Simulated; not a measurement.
# Rb2As8Pd2, a composed functional: a self-consistent calculation at fixed positions

Program: an electronic-structure code (development build), plane waves with its own PAW datasets. The cell is a known structure type with other elements put in, at an estimated volume. It was generated, and needn't be a real material.

## Input

Lengths are in Å, energies in eV and positions fractional. Keys for the starting density, mixing and convergence are left out.

```yaml
crystal:
  lattice:
    - [0.0, 6.836223, 0.0]
    - [6.836223, 0.0, 0.0]
    - [3.418111, 3.418111, -6.554146]
  atoms:
    - { symbol: Rb, position: [0.25, 0.25, 0.5] }
    - { symbol: Rb, position: [0.75, 0.75, 0.5] }
    - { symbol: As, position: [0.781, 0.281, 0.762] }
    - { symbol: As, position: [0.281, 0.457, 0.762] }
    - { symbol: As, position: [0.457, 0.957, 0.762] }
    - { symbol: As, position: [0.957, 0.781, 0.762] }
    - { symbol: As, position: [0.719, 0.543, 0.238] }
    - { symbol: As, position: [0.219, 0.719, 0.238] }
    - { symbol: As, position: [0.043, 0.219, 0.238] }
    - { symbol: As, position: [0.543, 0.043, 0.238] }
    - { symbol: Pd, position: [0.5, 0.0, 0.0] }
    - { symbol: Pd, position: [0.0, 0.5, 0.0] }
kpoints:
  mp_grid: { grid: [3, 3, 3], shift: [0.0, 0.0, 0.0] }
magnetization:
  spin_polarized: false
scf:
  occupations: { method: fermi_dirac, width: 0.0245 }
  lower_state_search: "off"
hamiltonian:
  pseudopotentials: { kind: paw }
  xc: { exchange: { pbe: 0.68, rpw86: 0.32 }, correlation: pbe }
basis:
  ecutwfc: 420
```

## Result

- Free energy: -59454.9172 eV per cell, -4954.5764 eV per atom (its zero depends on the PAW datasets)
- Energy extrapolated to zero smearing: -59454.9114 eV per cell
- Valence electrons: 174
- k-points at the start of the run: 6
- Spin: not polarised

Electrons near each atom are the smooth valence density's integral over a sphere (radii in Å: Rb 1.40, As 1.40, Pd 1.40). The spheres may overlap, only waves up to 11 Å⁻¹ are summed, and the values aren't ionic charges.

| Atom | Electrons |
|---|---|
| Rb 1 | 7.63 |
| Rb 2 | 7.63 |
| As 3 | 13.96 |
| As 4 | 13.96 |
| As 5 | 13.96 |
| As 6 | 13.96 |
| As 7 | 13.96 |
| As 8 | 13.96 |
| As 9 | 13.96 |
| As 10 | 13.96 |
| Pd 11 | 18.11 |
| Pd 12 | 18.11 |

Long-wave Fourier components of the smooth valence density, as its integral over the cell times exp(-iG·r), in electrons:

| h k l | d, Å | Re | Im |
|---|---|---|---|
| 0 0 1 | 6.554 | 25.9 | 0.00 |
| 1 1 1 | 4.834 | -44.8 | 0.00 |
| 1 -1 0 | 4.834 | -44.8 | 0.00 |
| 1 1 0 | 3.890 | -40.2 | 0.00 |
| 1 1 2 | 3.890 | -40.2 | 0.00 |
| 1 -1 1 | 3.890 | -40.2 | 0.00 |
| 1 -1 -1 | 3.890 | -40.2 | 0.00 |
| 0 2 1 | 3.418 | -3.60 | 0.00 |
| 2 0 1 | 3.418 | -3.60 | 0.00 |
| 0 0 2 | 3.277 | -49.3 | 0.00 |
| 0 2 0 | 3.031 | 12.4 | 0.00 |
| 0 2 2 | 3.031 | 12.4 | 0.00 |
| 2 0 0 | 3.031 | 12.4 | 0.00 |
| 2 0 2 | 3.031 | 12.4 | 0.00 |

This state isn't known to be the ground state.
